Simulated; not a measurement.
# TaPd3, PBE: a self-consistent calculation at fixed positions

Program: an electronic-structure code (development build), plane waves with its own PAW datasets. The cell is a known structure type with other elements put in, at an estimated volume. It was generated, and needn't be a real material.

## Input

Lengths are in Å, energies in eV and positions fractional. Keys for the starting density, mixing and convergence are left out.

```yaml
crystal:
  lattice:
    - [0.0, 3.892626, 0.0]
    - [3.892626, 0.0, 0.0]
    - [1.946313, 1.946313, -3.954089]
  atoms:
    - { symbol: Ta, position: [0.0, 0.0, 0.0] }
    - { symbol: Pd, position: [0.75, 0.25, 0.5] }
    - { symbol: Pd, position: [0.25, 0.75, 0.5] }
    - { symbol: Pd, position: [0.5, 0.5, 0.0] }
kpoints:
  mp_grid: { grid: [5, 5, 5], shift: [0.0, 0.0, 0.5] }
magnetization:
  spin_polarized: false
scf:
  occupations: { method: methfessel_paxton, width: 0.1042 }
  lower_state_search: "off"
hamiltonian:
  pseudopotentials: { kind: paw }
  xc: pbe
basis:
  ecutwfc: 420
```

## Result

- Free energy: -30852.7081 eV per cell, -7713.1770 eV per atom (its zero depends on the PAW datasets)
- Energy extrapolated to zero smearing: -30852.7075 eV per cell
- Valence electrons: 67
- k-points at the start of the run: 18
- Spin: not polarised

Electrons near each atom are the smooth valence density's integral over a sphere (radii in Å: Ta 1.40, Pd 1.40). The spheres may overlap, only waves up to 11 Å⁻¹ are summed, and the values aren't ionic charges.

| Atom | Electrons |
|---|---|
| Ta 1 | 11.14 |
| Pd 2 | 17.55 |
| Pd 3 | 17.55 |
| Pd 4 | 17.57 |

Long-wave Fourier components of the smooth valence density, as its integral over the cell times exp(-iG·r), in electrons:

| h k l | d, Å | Re | Im |
|---|---|---|---|
| 0 0 1 | 3.954 | -5.42 | 0.00 |
| 0 1 0 | 3.493 | -5.34 | 0.00 |
| 0 1 1 | 3.493 | -5.34 | 0.00 |
| 1 0 0 | 3.493 | -5.34 | 0.00 |
| 1 0 1 | 3.493 | -5.34 | 0.00 |
| 1 1 1 | 2.752 | -4.98 | 0.00 |
| 1 -1 0 | 2.752 | -4.98 | 0.00 |
| 1 1 0 | 2.259 | 30.4 | 0.00 |
| 1 1 2 | 2.259 | 30.4 | 0.00 |
| 1 -1 1 | 2.259 | 30.4 | 0.00 |
| 1 -1 -1 | 2.259 | 30.4 | 0.00 |
| 0 1 2 | 2.183 | -4.32 | 0.00 |
| 0 1 -1 | 2.183 | -4.32 | 0.00 |
| 1 0 2 | 2.183 | -4.32 | 0.00 |

This state isn't known to be the ground state.
